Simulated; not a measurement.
# Bi4Cu4, a composed functional: a self-consistent calculation at fixed positions

Program: an electronic-structure code (development build), plane waves with its own PAW datasets. The cell is a crystal's, with a point defect. It was generated, and needn't be a real material.

## Input

Lengths are in Å, energies in eV and positions fractional. Keys for the starting density, mixing and convergence are left out.

```yaml
crystal:
  lattice:
    - [5.126217, -0.006974, -0.001244]
    - [-0.005686, 4.182766, 0.000943]
    - [-0.001885, 0.001753, 7.773913]
  atoms:
    - { symbol: Bi, position: [0.264043, 0.523538, 0.170615] }
    - { symbol: Bi, position: [0.751778, 0.485363, 0.816902] }
    - { symbol: Cu, position: [0.233342, 0.99023, 0.423363] }
    - { symbol: Bi, position: [0.740254, 0.981008, 0.590145] }
    - { symbol: Cu, position: [0.264371, 0.984507, 0.760017] }
    - { symbol: Bi, position: [0.748251, 0.006103, 0.232542] }
    - { symbol: Cu, position: [0.002814, 0.494056, 0.500221] }
    - { symbol: Cu, position: [0.499873, 0.514918, 0.501051] }
kpoints:
  mp_grid: { grid: [4, 4, 3], shift: [0.0, 0.5, 0.0] }
magnetization:
  spin_polarized: false
scf:
  occupations: { method: fermi_dirac }
  lower_state_search: "off"
hamiltonian:
  pseudopotentials: { kind: paw }
  xc: { exchange: pbe, correlation: lyp }
basis:
  ecutwfc: 420
```

## Result

- Free energy: -76018.1212 eV per cell, -9502.2652 eV per atom (its zero depends on the PAW datasets)
- Energy extrapolated to zero smearing: -76018.0674 eV per cell
- Valence electrons: 136
- k-points at the start of the run: 24
- Spin: not polarised

Electrons near each atom are the smooth valence density's integral over a sphere (radii in Å: Bi 1.40, Cu 1.40). The spheres may overlap, only waves up to 11 Å⁻¹ are summed, and the values aren't ionic charges.

| Atom | Electrons |
|---|---|
| Bi 1 | 12.83 |
| Bi 2 | 12.96 |
| Cu 3 | 18.77 |
| Bi 4 | 13.35 |
| Cu 5 | 18.26 |
| Bi 6 | 12.91 |
| Cu 7 | 18.85 |
| Cu 8 | 18.91 |

Long-wave Fourier components of the smooth valence density, as the integral over the cell of the density times exp(-iG·r), in electrons:

| h k l | d, Å | Re | Im |
|---|---|---|---|
| 0 0 1 | 7.774 | -49.2 | 4.18 |
| 1 0 0 | 5.126 | -1.50 | -11.2 |
| 1 0 -1 | 4.280 | 3.77 | 7.02 |
| 1 0 1 | 4.279 | -6.75 | 3.67 |
| 0 1 0 | 4.183 | 0.01 | 4.95 |
| 0 0 2 | 3.887 | 7.83 | 2.83 |
| 0 1 1 | 3.684 | 3.12 | 1.12 |
| 0 1 -1 | 3.683 | 3.18 | -5.83 |
| 1 -1 0 | 3.245 | -3.53 | -10.5 |
| 1 1 0 | 3.236 | 3.92 | -14.9 |
| 1 0 -2 | 3.098 | -7.72 | -2.01 |
| 1 0 2 | 3.096 | 12.6 | 2.79 |
| 1 -1 -1 | 2.995 | -26.8 | 7.25 |
| 1 -1 1 | 2.994 | 23.5 | 1.98 |

This state isn't known to be the ground state.
